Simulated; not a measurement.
# Ti6Tm2, PBE: a self-consistent calculation at fixed positions

Program: an electronic-structure code (development build), plane waves with its own PAW datasets. The cell is a known structure type with other elements put in, at an estimated volume. It was generated, and needn't be a real material.

## Input

Lengths are in Å, energies in eV and positions fractional. Keys for the starting density, mixing and convergence are left out.

```yaml
crystal:
  lattice:
    - [4.10879452, 0.0, 4.10879452]
    - [0.0, 4.10879452, 0.0]
    - [4.10879452, 0.0, -4.10879452]
  atoms:
    - { symbol: Ti, position: [0.25, 0.5, 0.75], spin: 1.0 }
    - { symbol: Ti, position: [0.75, 0.5, 0.25], spin: 1.0 }
    - { symbol: Ti, position: [0.0, 0.0, 0.5], spin: 1.0 }
    - { symbol: Ti, position: [0.5, 0.0, 0.0], spin: 1.0 }
    - { symbol: Ti, position: [0.25, 0.5, 0.25], spin: 1.0 }
    - { symbol: Ti, position: [0.75, 0.5, 0.75], spin: 1.0 }
    - { symbol: Tm, position: [0.0, 0.0, 0.0], spin: 2.0 }
    - { symbol: Tm, position: [0.5, 0.0, 0.5], spin: 2.0 }
kpoints:
  mp_grid: { grid: [3, 5, 3], shift: [0.0, 0.0, 0.0] }
magnetization:
  spin_polarized: true
scf:
  occupations: { method: gaussian, width: 0.0194 }
hamiltonian:
  pseudopotentials: { kind: paw }
  xc: pbe
basis:
  ecutwfc: 420
```

## Result

- Free energy: -40818.3887 eV per cell, -5102.2986 eV per atom (its zero depends on the PAW datasets)
- Energy extrapolated to zero smearing: -40818.3876 eV per cell
- Valence electrons: 118
- k-points at the start of the run: 9
- Spin: collinear
- Total spin moment of the cell: about 1.2 μB

Electrons near each atom are the smooth valence density's integral over a sphere (radii in Å: Ti 1.40, Tm 1.40). The spheres may overlap, only waves up to 11 Å⁻¹ are summed, and the values aren't ionic charges. The spin moments are the program's own, from other spheres that don't overlap.

| Atom | Electrons | Spin moment, μB |
|---|---|---|
| Ti 1 | 11.04 | -0.13 |
| Ti 2 | 11.04 | -0.13 |
| Ti 3 | 11.04 | -0.17 |
| Ti 4 | 11.04 | -0.17 |
| Ti 5 | 11.04 | -0.13 |
| Ti 6 | 11.04 | -0.13 |
| Tm 7 | 21.33 | 1.22 |
| Tm 8 | 21.33 | 1.22 |

Long-wave Fourier components of the smooth valence density, as its integral over the cell times exp(-iG·r), in electrons:

| h k l | d, Å | Re | Im |
|---|---|---|---|
| 0 1 0 | 4.109 | 18.7 | 0.00 |
| 1 0 1 | 4.109 | 18.7 | 0.00 |
| 1 0 -1 | 4.109 | 18.7 | 0.00 |
| 0 0 2 | 2.905 | 16.7 | 0.00 |
| 1 1 1 | 2.905 | 16.7 | 0.00 |
| 1 1 -1 | 2.905 | 16.7 | 0.00 |
| 1 -1 1 | 2.905 | 16.7 | 0.00 |
| 1 -1 -1 | 2.905 | 16.7 | 0.00 |
| 2 0 0 | 2.905 | 16.7 | 0.00 |
| 0 1 2 | 2.372 | 61.9 | 0.00 |
| 0 1 -2 | 2.372 | 61.9 | 0.00 |
| 2 1 0 | 2.372 | 61.9 | 0.00 |
| 2 -1 0 | 2.372 | 61.9 | 0.00 |
| 0 2 0 | 2.054 | 53.6 | 0.00 |

This state isn't known to be the ground state. An open f shell has many self-consistent states, and a run often ends in a higher one.
